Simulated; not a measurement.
# NiAl7P8, PBEsol +U: a self-consistent calculation at fixed positions

Program: an electronic-structure code (development build), plane waves with its own PAW datasets. The cell is a crystal's, with a point defect. It was generated, and needn't be a real material.

## Input

Lengths are in Å, energies in eV and positions fractional. Keys for the starting density, mixing and convergence are left out.

```yaml
crystal:
  lattice:
    - [0.0, 5.47264394, 5.47264394]
    - [5.47264394, 0.0, 5.47264394]
    - [5.47264394, 5.47264394, 0.0]
  atoms:
    - { symbol: Ni, position: [0.0, 0.0, 0.0], spin: 3.0 }
    - { symbol: Al, position: [0.0, 0.0, 0.5] }
    - { symbol: Al, position: [0.0, 0.5, 0.0] }
    - { symbol: Al, position: [0.0, 0.5, 0.5] }
    - { symbol: Al, position: [0.5, 0.0, 0.0] }
    - { symbol: Al, position: [0.5, 0.0, 0.5] }
    - { symbol: Al, position: [0.5, 0.5, 0.0] }
    - { symbol: Al, position: [0.5, 0.5, 0.5] }
    - { symbol: P, position: [0.130935434, 0.130935434, 0.130935434] }
    - { symbol: P, position: [0.130935434, 0.130935434, 0.607193697] }
    - { symbol: P, position: [0.130935434, 0.607193697, 0.130935434] }
    - { symbol: P, position: [0.125, 0.625, 0.625] }
    - { symbol: P, position: [0.607193697, 0.130935434, 0.130935434] }
    - { symbol: P, position: [0.625, 0.125, 0.625] }
    - { symbol: P, position: [0.625, 0.625, 0.125] }
    - { symbol: P, position: [0.625, 0.625, 0.625] }
kpoints:
  mp_grid: { grid: [3, 3, 3], shift: [0.0, 0.0, 0.0] }
magnetization:
  spin_polarized: true
scf:
  occupations: { method: fermi_dirac, width: 0.0657 }
hamiltonian:
  pseudopotentials: { kind: paw }
  xc: pbesol
  hubbard:
    projectors: all-electron-ortho-atomic
    sites: [{ species: Ni, l: d, u_eff: 6.98 }]
basis:
  ecutwfc: 420
```

## Result

- Free energy: -15400.9449 eV per cell, -962.5591 eV per atom (its zero depends on the PAW datasets)
- Energy extrapolated to zero smearing: -15400.9124 eV per cell
- Valence electrons: 79
- k-points at the start of the run: 14 (the crystal's symmetry wasn't imposed)
- Spin: collinear
- Total spin moment of the cell: about 0.6 μB

Electrons near each atom are the smooth valence density's integral over a sphere (radii in Å: Ni 1.38, Al 1.40, P 1.39). The spheres may overlap, only waves up to 11 Å⁻¹ are summed, and the values aren't ionic charges. The spin moments are the program's own, from other spheres that don't overlap.

| Atom | Electrons | Spin moment, μB |
|---|---|---|
| Ni 1 | 17.33 | 0.94 |
| Al 2 | 2.36 | 0.00 |
| Al 3 | 2.36 | 0.00 |
| Al 4 | 2.36 | 0.00 |
| Al 5 | 2.36 | 0.00 |
| Al 6 | 2.36 | 0.00 |
| Al 7 | 2.36 | 0.00 |
| Al 8 | 2.33 | 0.00 |
| P 9 | 4.63 | -0.03 |
| P 10 | 4.66 | -0.11 |
| P 11 | 4.63 | -0.03 |
| P 12 | 4.74 | -0.01 |
| P 13 | 4.63 | -0.03 |
| P 14 | 4.74 | -0.01 |
| P 15 | 4.74 | 0.00 |
| P 16 | 4.74 | -0.01 |

Eigenvalues of the Hubbard occupation matrices (spin up; spin down):

- Ni 1 3d: 0.95 0.95 0.98 0.99 0.99; 0.06 0.93 0.93 0.98 0.98

Long-wave Fourier components of the smooth valence density, as its integral over the cell times exp(-iG·r), in electrons:

| h k l | d, Å | Re | Im |
|---|---|---|---|
| 0 0 1 | 6.319 | 14.1 | -0.62 |
| 0 1 0 | 6.319 | 14.1 | -0.67 |
| 1 0 0 | 6.319 | 14.1 | -0.67 |
| 1 1 1 | 6.319 | 14.1 | 0.67 |
| 0 1 1 | 5.473 | 13.4 | 0.04 |
| 1 0 1 | 5.473 | 13.4 | 0.04 |
| 1 1 0 | 5.473 | 13.4 | -0.04 |
| 0 1 -1 | 3.870 | 14.1 | -0.02 |
| 1 0 -1 | 3.870 | 14.1 | -0.02 |
| 1 1 2 | 3.870 | 14.1 | 0.02 |
| 1 -1 0 | 3.870 | 14.0 | 0.00 |
| 1 2 1 | 3.870 | 14.0 | 0.00 |
| 2 1 1 | 3.870 | 14.0 | 0.00 |
| 0 1 2 | 3.300 | 13.5 | 0.26 |

This state isn't known to be the ground state.
